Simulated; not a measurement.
# Te4Ti2Er, PBE: a self-consistent calculation at fixed positions

Program: an electronic-structure code (development build), plane waves with its own PAW datasets. The cell is a known structure type with other elements put in, at an estimated volume. It was generated, and needn't be a real material.

## Input

Lengths are in Å, energies in eV and positions fractional. Keys for the starting density, mixing and convergence are left out.

```yaml
crystal:
  lattice:
    - [0.0, 0.0, 6.17621434]
    - [3.7858957, -3.7858957, 3.08810767]
    - [3.7858957, 3.7858957, -3.08810767]
  atoms:
    - { symbol: Te, position: [0.3, 0.0, 0.6] }
    - { symbol: Te, position: [0.3, 0.4, 0.0] }
    - { symbol: Te, position: [0.7, 0.0, 0.4] }
    - { symbol: Te, position: [0.7, 0.6, 0.0] }
    - { symbol: Ti, position: [0.75, 0.5, 0.5], spin: 1.0 }
    - { symbol: Ti, position: [0.25, 0.5, 0.5], spin: -1.0 }
    - { symbol: Er, position: [0.0, 0.0, 0.0], spin: 3.0 }
kpoints:
  mp_grid: { grid: [4, 4, 4], shift: [0.0, 0.5, 0.5] }
magnetization:
  spin_polarized: true
scf:
  occupations: { method: methfessel_paxton, width: 0.0132 }
hamiltonian:
  pseudopotentials: { kind: paw }
  xc: pbe
basis:
  ecutwfc: 420
```

## Result

- Free energy: -45008.0003 eV per cell, -6429.7143 eV per atom (its zero depends on the PAW datasets)
- Energy extrapolated to zero smearing: -45008.0003 eV per cell
- Valence electrons: 110
- k-points at the start of the run: 32 (the crystal's symmetry wasn't imposed)
- Spin: collinear
- Total spin moment of the cell: about 2.4 μB

Electrons near each atom are the smooth valence density's integral over a sphere (radii in Å: Te 1.40, Ti 1.40, Er 1.40). The spheres may overlap, only waves up to 11 Å⁻¹ are summed, and the values aren't ionic charges. The spin moments are the program's own, from other spheres that don't overlap.

| Atom | Electrons | Spin moment, μB |
|---|---|---|
| Te 1 | 14.15 | 0.00 |
| Te 2 | 14.15 | 0.00 |
| Te 3 | 14.15 | 0.00 |
| Te 4 | 14.15 | 0.00 |
| Ti 5 | 10.60 | 0.97 |
| Ti 6 | 10.60 | -0.97 |
| Er 7 | 19.84 | 2.41 |

Long-wave Fourier components of the smooth valence density, as its integral over the cell times exp(-iG·r), in electrons:

| h k l | d, Å | Re | Im |
|---|---|---|---|
| 0 0 1 | 5.354 | 3.82 | 0.00 |
| 0 1 0 | 5.354 | 3.82 | 0.00 |
| 1 1 -1 | 4.786 | 2.46 | 0.00 |
| 1 0 -1 | 4.786 | 2.46 | 0.00 |
| 1 1 0 | 4.786 | 2.46 | 0.00 |
| 1 0 0 | 4.786 | 2.46 | 0.00 |
| 0 1 -1 | 3.786 | -2.71 | 0.00 |
| 0 1 1 | 3.786 | -2.71 | 0.00 |
| 2 1 -1 | 3.088 | 38.6 | 0.00 |
| 1 1 -2 | 2.969 | 23.6 | 0.00 |
| 1 2 -1 | 2.969 | 23.6 | 0.00 |
| 1 0 -2 | 2.969 | 23.6 | 0.00 |
| 1 2 0 | 2.969 | 23.6 | 0.00 |
| 1 1 1 | 2.969 | 23.6 | 0.00 |

This state isn't known to be the ground state. An open f shell has many self-consistent states, and a run often ends in a higher one.
